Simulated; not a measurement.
# Mg3Au3Gd3, a composed functional +U: a self-consistent calculation at fixed positions

Program: an electronic-structure code (development build), plane waves with its own PAW datasets. The cell is a crystal's, with a point defect. It was generated, and needn't be a real material.

## Input

Lengths are in Å, energies in eV and positions fractional. Keys for the starting density, mixing and convergence are left out.

```yaml
crystal:
  lattice:
    - [3.845102, 5.995748, 0.000918]
    - [-3.774073, 5.954739, 0.053387]
    - [-0.028632, 0.017109, 4.045646]
  symmetry: { detect: false, time_reversal: true }
  atoms:
    - { symbol: Mg, position: [0.754709, 0.243732, 0.481146] }
    - { symbol: Mg, position: [0.238608, 0.99317, 0.475515] }
    - { symbol: Mg, position: [0.021364, 0.741179, 0.550364] }
    - { symbol: Au, position: [0.982736, 0.997543, 0.971105] }
    - { symbol: Au, position: [0.333574, 0.347847, 0.483522] }
    - { symbol: Gd, position: [0.662081, 0.664522, 0.500433] }
    - { symbol: Au, position: [0.428259, 0.556437, 0.994443] }
    - { symbol: Gd, position: [0.596418, 0.011994, 0.021773] }
    - { symbol: Gd, position: [0.992707, 0.422407, 0.002807] }
kpoints:
  mp_grid: { grid: [3, 3, 5], shift: [0.0, 0.0, 0.0] }
magnetization:
  spin_polarized: false
scf:
  occupations: { method: fermi_dirac }
hamiltonian:
  pseudopotentials: { kind: paw }
  xc: { exchange: pbe, correlation: lyp }
  hubbard:
    projectors: all-electron-ortho-atomic
    sites: [{ species: Gd, l: f, u_eff: 5.52 }]
basis:
  ecutwfc: 420
```

## Result

- Free energy: -73128.5893 eV per cell, -8125.3988 eV per atom (its zero depends on the PAW datasets)
- Energy extrapolated to zero smearing: -73128.5032 eV per cell
- Valence electrons: 141
- k-points at the start of the run: 23
- Spin: not polarised

Electrons near each atom are the smooth valence density's integral over a sphere (radii in Å: Mg 1.40, Au 1.40, Gd 1.40). The spheres may overlap, only waves up to 11 Å⁻¹ are summed, and the values aren't ionic charges.

| Atom | Electrons |
|---|---|
| Mg 1 | 9.22 |
| Mg 2 | 9.11 |
| Mg 3 | 9.32 |
| Au 4 | 18.12 |
| Au 5 | 18.02 |
| Gd 6 | 16.30 |
| Au 7 | 17.91 |
| Gd 8 | 16.14 |
| Gd 9 | 16.12 |

Eigenvalues of the Hubbard occupation matrices (for one spin):

- Gd 6 4f: 0.00 0.00 0.00 0.97 0.97 0.98 0.98
- Gd 8 4f: 0.00 0.00 0.00 0.97 0.97 0.98 0.98
- Gd 9 4f: 0.00 0.00 0.00 0.97 0.97 0.98 0.98

Long-wave Fourier components of the smooth valence density, as its integral over the cell times exp(-iG·r), in electrons:

| h k l | d, Å | Re | Im |
|---|---|---|---|
| 1 0 0 | 6.457 | -2.48 | 1.58 |
| 0 1 0 | 6.391 | -6.09 | -2.37 |
| 1 1 0 | 5.975 | 4.59 | 7.19 |
| 0 0 1 | 4.045 | 3.65 | -0.02 |
| 1 -1 0 | 3.809 | 18.7 | 9.57 |
| 2 1 0 | 3.546 | 14.4 | -8.63 |
| 1 2 0 | 3.513 | 16.8 | 7.06 |
| 0 1 1 | 3.444 | 3.30 | -1.17 |
| 1 0 -1 | 3.439 | 8.30 | -0.93 |
| 1 0 1 | 3.417 | 7.67 | 11.0 |
| 0 1 -1 | 3.393 | 12.6 | -1.09 |
| 1 1 1 | 3.364 | 6.80 | 6.88 |
| 1 1 -1 | 3.336 | 10.0 | -0.89 |
| 2 0 0 | 3.229 | 16.5 | 1.25 |

This state isn't known to be the ground state.
